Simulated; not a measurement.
# La2Rb2O4, r2SCAN: a self-consistent calculation at fixed positions

Program: an electronic-structure code (development build), plane waves with its own PAW datasets. The cell is strained, with displaced atoms. It was generated, and needn't be a real material.

## Input

Lengths are in Å, energies in eV and positions fractional. Keys for the starting density, mixing and convergence are left out.

```yaml
crystal:
  lattice:
    - [5.633166, 3.284668, -0.077807]
    - [-1.874551, 3.279175, 0.014342]
    - [1.79705, 1.077312, 6.143237]
  atoms:
    - { symbol: La, position: [0.021696, 0.484308, 0.489222] }
    - { symbol: La, position: [0.48964, 0.027423, 0.496676] }
    - { symbol: Rb, position: [0.999857, 0.994758, 0.994415] }
    - { symbol: Rb, position: [0.505147, 0.494292, 0.993859] }
    - { symbol: O, position: [0.280294, 0.489853, 0.667106] }
    - { symbol: O, position: [0.780838, 0.967116, 0.667325] }
    - { symbol: O, position: [0.190525, 0.981819, 0.381165] }
    - { symbol: O, position: [0.730588, 0.525057, 0.334154] }
kpoints:
  mp_grid: { grid: [3, 5, 3], shift: [0.5, 0.5, 0.5] }
magnetization:
  spin_polarized: false
scf:
  occupations: { method: gaussian, width: 0.036 }
  lower_state_search: "off"
hamiltonian:
  pseudopotentials: { kind: paw }
  xc: r2scan
basis:
  ecutwfc: 500
```

## Result

- Free energy: -21370.2122 eV per cell, -2671.2765 eV per atom (its zero depends on the PAW datasets)
- Energy extrapolated to zero smearing: -21370.2122 eV per cell
- Valence electrons: 64
- k-points at the start of the run: 23
- Spin: not polarised

Electrons near each atom are the smooth valence density's integral over a sphere (radii in Å: La 1.40, Rb 1.40, O 0.95). The spheres may overlap, only waves up to 11 Å⁻¹ are summed, and the values aren't ionic charges.

| Atom | Electrons |
|---|---|
| La 1 | 8.51 |
| La 2 | 8.36 |
| Rb 3 | 7.50 |
| Rb 4 | 7.50 |
| O 5 | 5.72 |
| O 6 | 5.64 |
| O 7 | 5.81 |
| O 8 | 5.66 |

Long-wave Fourier components of the smooth valence density, as the integral over the cell of the density times exp(-iG·r), in electrons:

| h k l | d, Å | Re | Im |
|---|---|---|---|
| 1 0 0 | 6.197 | 1.44 | -0.93 |
| 0 0 1 | 6.168 | -15.4 | 0.98 |
| 1 0 1 | 5.268 | 0.10 | 1.59 |
| 1 0 -1 | 3.817 | -2.16 | 3.32 |
| 0 1 0 | 3.777 | -0.16 | 0.63 |
| 1 1 0 | 3.233 | 2.69 | 1.36 |
| 0 1 1 | 3.232 | -0.60 | 1.12 |
| 1 -1 0 | 3.217 | 5.97 | -0.64 |
| 0 1 -1 | 3.209 | -1.39 | -0.90 |
| 2 0 1 | 3.197 | 3.22 | 0.15 |
| 1 0 2 | 3.185 | 0.78 | -1.88 |
| 2 0 0 | 3.098 | 0.20 | -1.69 |
| 1 1 1 | 3.087 | 0.26 | 0.11 |
| 0 0 2 | 3.084 | 10.3 | 2.11 |

This state isn't known to be the ground state.
